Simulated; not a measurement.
# CoBr2, PBE: a self-consistent calculation at fixed positions

Program: an electronic-structure code (development build), plane waves with its own PAW datasets. The cell is strained, with displaced atoms. It was generated, and needn't be a real material.

## Input

Lengths are in Å, energies in eV and positions fractional. Keys for the starting density, mixing and convergence are left out.

```yaml
crystal:
  lattice:
    - [1.875364, 3.331454, 0.028168]
    - [-1.837423, 3.309549, -0.022691]
    - [0.084161, 0.005232, 6.198639]
  atoms:
    - { symbol: Co, position: [0.015645, 0.00232, 0.981174] }
    - { symbol: Br, position: [0.336134, 0.330871, 0.257144] }
    - { symbol: Br, position: [0.662377, 0.681356, 0.773779] }
kpoints:
  mp_grid: { grid: [6, 6, 3], shift: [0.5, 0.5, 0.5] }
magnetization:
  spin_polarized: false
scf:
  occupations: { method: fermi_dirac }
  lower_state_search: "off"
hamiltonian:
  pseudopotentials: { kind: paw }
  xc: pbe
basis:
  ecutwfc: 420
```

## Result

- Free energy: -10692.5836 eV per cell, -3564.1945 eV per atom (its zero depends on the PAW datasets)
- Energy extrapolated to zero smearing: -10692.4912 eV per cell
- Valence electrons: 31
- k-points at the start of the run: 54
- Spin: not polarised

Electrons near each atom are the smooth valence density's integral over a sphere (radii in Å: Co 1.39, Br 1.40). The spheres may overlap, only waves up to 11 Å⁻¹ are summed, and the values aren't ionic charges.

| Atom | Electrons |
|---|---|
| Co 1 | 16.19 |
| Br 2 | 5.96 |
| Br 3 | 6.07 |

Long-wave Fourier components of the smooth valence density, as the integral over the cell of the density times exp(-iG·r), in electrons:

| h k l | d, Å | Re | Im |
|---|---|---|---|
| 0 0 1 | 6.197 | 16.1 | 1.72 |
| 1 1 0 | 3.320 | 9.53 | -1.36 |
| 1 0 0 | 3.256 | 9.59 | -1.30 |
| 0 1 0 | 3.224 | 10.1 | -0.08 |
| 0 0 2 | 3.098 | 6.57 | 4.18 |
| 1 1 1 | 2.928 | 16.7 | -0.47 |
| 1 1 -1 | 2.925 | 7.32 | -3.17 |
| 1 0 1 | 2.912 | 7.66 | 0.69 |
| 0 1 -1 | 2.887 | 16.7 | -1.40 |
| 1 0 -1 | 2.854 | 16.1 | -2.24 |
| 0 1 1 | 2.833 | 7.53 | 1.91 |
| 1 0 2 | 2.273 | 11.6 | 1.28 |
| 1 1 2 | 2.267 | 12.1 | 0.96 |
| 1 1 -2 | 2.264 | 11.0 | -3.49 |

This state isn't known to be the ground state. Spin polarisation was switched off, and a magnetic state may lie much lower.
